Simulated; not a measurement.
# O8Cd4Sn2Co, PBE: a self-consistent calculation at fixed positions

Program: an electronic-structure code (development build), plane waves with its own PAW datasets. The cell is a crystal's, with a point defect. It was generated, and needn't be a real material.

## Input

Lengths are in Å, energies in eV and positions fractional. Keys for the starting density, mixing and convergence are left out.

```yaml
crystal:
  lattice:
    - [5.709285, 0.050691, 0.05386]
    - [0.090378, 10.301407, 0.081184]
    - [0.031009, 0.026216, 3.24777]
  atoms:
    - { symbol: O, position: [0.407127, 0.298783, 0.016279] }
    - { symbol: O, position: [0.61517, 0.695985, 0.982852] }
    - { symbol: O, position: [0.886764, 0.195717, 0.994721] }
    - { symbol: O, position: [0.153292, 0.830332, 0.024975] }
    - { symbol: Cd, position: [0.067742, 0.310224, 0.59436] }
    - { symbol: Cd, position: [0.963895, 0.663389, 0.459504] }
    - { symbol: Cd, position: [0.578482, 0.195552, 0.498487] }
    - { symbol: Cd, position: [0.454153, 0.817722, 0.516838] }
    - { symbol: Sn, position: [0.990931, 0.008379, 0.993584] }
    - { symbol: Sn, position: [0.504628, 0.510603, 0.979874] }
    - { symbol: O, position: [0.220892, 0.060191, 0.477179] }
    - { symbol: O, position: [0.819381, 0.957633, 0.50486] }
    - { symbol: O, position: [0.723311, 0.456341, 0.510167] }
    - { symbol: O, position: [0.269979, 0.554682, 0.482365] }
    - { symbol: Co, position: [0.254211, 0.184627, 0.072918], spin: 3.0 }
kpoints:
  mp_grid: { grid: [3, 2, 6], shift: [0.5, 0.5, 0.5] }
magnetization:
  spin_polarized: true
scf:
  occupations: { method: fermi_dirac, width: 0.1412 }
hamiltonian:
  pseudopotentials: { kind: paw }
  xc: pbe
total_charge: 1
basis:
  ecutwfc: 420
```

## Result

- Free energy: -54734.5843 eV per cell, -3648.9723 eV per atom (its zero depends on the PAW datasets)
- Energy extrapolated to zero smearing: -54734.5075 eV per cell
- Valence electrons: 172
- k-points at the start of the run: 18
- Spin: collinear
- Total spin moment of the cell: about 2.0 μB

Electrons near each atom are the smooth valence density's integral over a sphere (radii in Å: O 0.95, Cd 1.40, Sn 1.40, Co 1.39). The spheres may overlap, only waves up to 11 Å⁻¹ are summed, and the values aren't ionic charges. The spin moments are the program's own, from other spheres that don't overlap.

| Atom | Electrons | Spin moment, μB |
|---|---|---|
| O 1 | 6.06 | 0.16 |
| O 2 | 5.63 | 0.00 |
| O 3 | 5.74 | 0.07 |
| O 4 | 5.59 | 0.01 |
| Cd 5 | 19.01 | 0.01 |
| Cd 6 | 18.57 | 0.00 |
| Cd 7 | 18.89 | 0.02 |
| Cd 8 | 18.61 | 0.00 |
| Sn 9 | 12.99 | 0.00 |
| Sn 10 | 12.49 | 0.00 |
| O 11 | 5.71 | 0.13 |
| O 12 | 5.72 | 0.00 |
| O 13 | 5.62 | 0.01 |
| O 14 | 5.64 | 0.01 |
| Co 15 | 19.29 | 1.25 |

Long-wave Fourier components of the smooth valence density, as its integral over the cell times exp(-iG·r), in electrons:

| h k l | d, Å | Re | Im |
|---|---|---|---|
| 0 1 0 | 10.299 | 4.99 | -17.5 |
| 1 0 0 | 5.708 | 0.74 | -15.2 |
| 0 2 0 | 5.150 | -31.5 | -15.7 |
| 1 1 0 | 5.030 | -4.42 | -8.34 |
| 1 -1 0 | 4.956 | 16.6 | -3.59 |
| 1 2 0 | 3.857 | 9.56 | 5.54 |
| 1 -2 0 | 3.791 | 3.47 | 15.8 |
| 0 3 0 | 3.433 | -12.7 | 17.5 |
| 0 0 1 | 3.247 | -25.0 | 0.03 |
| 0 1 1 | 3.111 | 9.60 | -14.9 |
| 0 1 -1 | 3.083 | 3.13 | -6.78 |
| 1 3 0 | 2.965 | 57.0 | 12.8 |
| 1 -3 0 | 2.920 | 49.4 | 7.78 |
| 2 0 0 | 2.854 | 27.6 | -5.46 |

This state isn't known to be the ground state.
